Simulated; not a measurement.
# AuCa, r2SCAN: a self-consistent calculation at fixed positions

Program: an electronic-structure code (development build), plane waves with its own PAW datasets. The cell is a known structure type with other elements put in, then strained and with its atoms displaced. It was generated, and needn't be a real material.

## Input

Lengths are in Å, energies in eV and positions fractional. Keys for the starting density, mixing and convergence are left out.

```yaml
crystal:
  lattice:
    - [3.612933, -0.002412, 0.001062]
    - [-0.002412, 3.605275, -0.006251]
    - [0.001062, -0.006251, 3.525223]
  atoms:
    - { symbol: Au, position: [0.968495, 0.961171, 0.972251] }
    - { symbol: Ca, position: [0.535372, 0.485808, 0.502174] }
kpoints:
  mp_grid: { grid: [5, 5, 5], shift: [0.0, 0.0, 0.5] }
magnetization:
  spin_polarized: false
scf:
  occupations: { method: cold, width: 0.0431 }
  lower_state_search: "off"
hamiltonian:
  pseudopotentials: { kind: paw }
  xc: r2scan
basis:
  ecutwfc: 500
```

## Result

- Free energy: -14986.6708 eV per cell, -7493.3354 eV per atom (its zero depends on the PAW datasets)
- Energy extrapolated to zero smearing: -14986.6706 eV per cell
- Valence electrons: 29
- k-points at the start of the run: 63
- Spin: not polarised

Electrons near each atom are the smooth valence density's integral over a sphere (radii in Å: Au 1.40, Ca 1.40). The spheres may overlap, only waves up to 11 Å⁻¹ are summed, and the values aren't ionic charges.

| Atom | Electrons |
|---|---|
| Au 1 | 17.89 |
| Ca 2 | 8.50 |

Long-wave Fourier components of the smooth valence density, as the integral over the cell of the density times exp(-iG·r), in electrons:

| h k l | d, Å | Re | Im |
|---|---|---|---|
| 1 0 0 | 3.613 | 7.06 | 4.13 |
| 0 1 0 | 3.605 | 6.78 | 2.72 |
| 0 0 1 | 3.525 | 6.77 | 2.41 |
| 1 -1 0 | 2.554 | 14.6 | -1.93 |
| 1 1 0 | 2.550 | 13.8 | 3.64 |
| 0 1 -1 | 2.525 | 14.5 | 1.17 |
| 1 0 1 | 2.524 | 13.7 | 2.46 |
| 1 0 -1 | 2.522 | 14.4 | -0.75 |
| 0 1 1 | 2.516 | 13.6 | 4.33 |
| 1 -1 1 | 2.071 | 3.73 | 2.16 |
| 1 1 -1 | 2.068 | 3.35 | 2.40 |
| 1 -1 -1 | 2.065 | 3.57 | -0.50 |
| 1 1 1 | 2.064 | 2.25 | 4.80 |
| 2 0 0 | 1.806 | 8.09 | 0.97 |

This state isn't known to be the ground state.
